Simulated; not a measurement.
# NiSnTh, a composed functional: a self-consistent calculation at fixed positions

Program: an electronic-structure code (development build), plane waves with its own PAW datasets. The cell matches entry 1523357 of the Crystallography Open Database, at 1.010 times its volume per atom.

## Input

Lengths are in Å, energies in eV and positions fractional. Keys for the starting density, mixing and convergence are left out.

```yaml
crystal:
  lattice:
    - [0.0, 3.282692, 3.282692]
    - [3.282692, 0.0, 3.282692]
    - [3.282692, 3.282692, 0.0]
  atoms:
    - { symbol: Ni, position: [0.0, 0.0, 0.0], spin: 2.0 }
    - { symbol: Sn, position: [0.25, 0.25, 0.25] }
    - { symbol: Th, position: [0.75, 0.75, 0.75] }
kpoints:
  mp_grid: { grid: [3, 3, 3], shift: [0, 0, 0] }
magnetization:
  spin_polarized: true
scf:
  occupations: { method: methfessel_paxton, width: 0.0482 }
hamiltonian:
  pseudopotentials: { kind: paw }
  xc:
    exchange: hjs_pbesol
    correlation: pbesol
    exx: { coeff: 0.27, omega: 0.193 }
basis:
  ecutwfc: 420
```

## Result

The hybrid ran on the mesh above. Its free energy and density were then corrected to a 5×5×5 mesh, by adding the change that a PBEsol run showed between the two meshes.

- Free energy: -24899.4983 eV per cell, -8299.8328 eV per atom (its zero depends on the PAW datasets)
- Valence electrons: 44
- k-points at the start of the run: 4
- Spin: collinear, with every site's spin moment under 0.01 μB

Electrons near each atom are the smooth valence density's integral over a sphere (radii in Å: Ni 1.38, Sn 1.40, Th 1.40). The spheres may overlap, only waves up to 11 Å⁻¹ are summed, and the values aren't ionic charges.

| Atom | Electrons |
|---|---|
| Ni 1 | 17.88 |
| Sn 2 | 12.38 |
| Th 3 | 8.47 |

Long-wave Fourier components of the smooth valence density, as the integral over the cell of the density times exp(-iG·r), in electrons:

| h k l | d, Å | Re | Im |
|---|---|---|---|
| 0 0 1 | 3.791 | 15.1 | -4.17 |
| 0 1 0 | 3.791 | 15.1 | -4.17 |
| 1 0 0 | 3.791 | 15.1 | -4.17 |
| 1 1 1 | 3.791 | 15.1 | 4.17 |
| 0 1 1 | 3.283 | 1.02 | 0.00 |
| 1 0 1 | 3.283 | 1.02 | 0.00 |
| 1 1 0 | 3.283 | 1.02 | 0.00 |
| 0 1 -1 | 2.321 | 19.9 | 0.00 |
| 1 0 -1 | 2.321 | 19.9 | 0.00 |
| 1 1 2 | 2.321 | 19.9 | 0.00 |
| 1 2 1 | 2.321 | 19.9 | 0.00 |
| 1 -1 0 | 2.321 | 19.9 | 0.00 |
| 2 1 1 | 2.321 | 19.9 | 0.00 |
| 0 1 2 | 1.980 | 10.3 | 4.13 |

This state isn't known to be the ground state.
